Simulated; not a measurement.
# Yb3Pd3Tl3, PBE: a self-consistent calculation at fixed positions

Program: an electronic-structure code (development build), plane waves with its own PAW datasets. The cell is strained, with displaced atoms. It was generated, and needn't be a real material.

## Input

Lengths are in Å, energies in eV and positions fractional. Keys for the starting density, mixing and convergence are left out.

```yaml
crystal:
  lattice:
    - [4.01543, 6.631841, -0.19183]
    - [-3.930367, 6.58273, -0.015775]
    - [-0.088929, -0.060544, 3.828437]
  atoms:
    - { symbol: Yb, position: [0.589114, 0.417749, 0.522154] }
    - { symbol: Yb, position: [0.399966, 0.026716, 0.483333] }
    - { symbol: Yb, position: [0.987997, 0.577723, 0.503108] }
    - { symbol: Pd, position: [0.989157, 0.001114, 0.499521] }
    - { symbol: Pd, position: [0.349829, 0.332724, 0.993027] }
    - { symbol: Pd, position: [0.653447, 0.681954, 0.019843] }
    - { symbol: Tl, position: [0.23908, 0.758036, 0.96058] }
    - { symbol: Tl, position: [0.774285, 0.974949, 0.989492] }
    - { symbol: Tl, position: [0.99563, 0.237592, 0.992783] }
kpoints:
  mp_grid: { grid: [3, 3, 5], shift: [0.0, 0.0, 0.0] }
magnetization:
  spin_polarized: false
scf:
  occupations: { method: fermi_dirac }
  lower_state_search: "off"
hamiltonian:
  pseudopotentials: { kind: paw }
  xc: pbe
basis:
  ecutwfc: 420
```

## Result

- Free energy: -96640.3020 eV per cell, -10737.8113 eV per atom (its zero depends on the PAW datasets)
- Energy extrapolated to zero smearing: -96640.0950 eV per cell
- Valence electrons: 165
- k-points at the start of the run: 23
- Spin: not polarised

Electrons near each atom are the smooth valence density's integral over a sphere (radii in Å: Yb 1.40, Pd 1.40, Tl 1.40). The spheres may overlap, only waves up to 11 Å⁻¹ are summed, and the values aren't ionic charges.

| Atom | Electrons |
|---|---|
| Yb 1 | 22.04 |
| Yb 2 | 22.03 |
| Yb 3 | 22.02 |
| Pd 4 | 17.60 |
| Pd 5 | 17.30 |
| Pd 6 | 17.30 |
| Tl 7 | 11.44 |
| Tl 8 | 11.51 |
| Tl 9 | 11.48 |

Long-wave Fourier components of the smooth valence density, as its integral over the cell times exp(-iG·r), in electrons:

| h k l | d, Å | Re | Im |
|---|---|---|---|
| 1 0 0 | 6.840 | -3.27 | 1.94 |
| 0 1 0 | 6.770 | -2.73 | -1.84 |
| 1 1 0 | 6.604 | -4.14 | 0.24 |
| 1 -1 0 | 3.970 | 15.7 | -21.9 |
| 2 1 0 | 3.869 | 9.85 | 17.2 |
| 1 2 0 | 3.832 | 8.52 | -14.9 |
| 0 0 1 | 3.824 | -16.2 | 2.93 |
| 2 0 0 | 3.420 | 27.3 | 7.21 |
| 1 0 -1 | 3.419 | -7.44 | -1.60 |
| 0 2 0 | 3.385 | 25.2 | -2.07 |
| 0 1 1 | 3.362 | -1.28 | 1.55 |
| 1 1 -1 | 3.355 | 1.10 | -4.63 |
| 2 2 0 | 3.302 | 30.1 | 1.33 |
| 0 1 -1 | 3.298 | -3.32 | 7.94 |

This state isn't known to be the ground state.
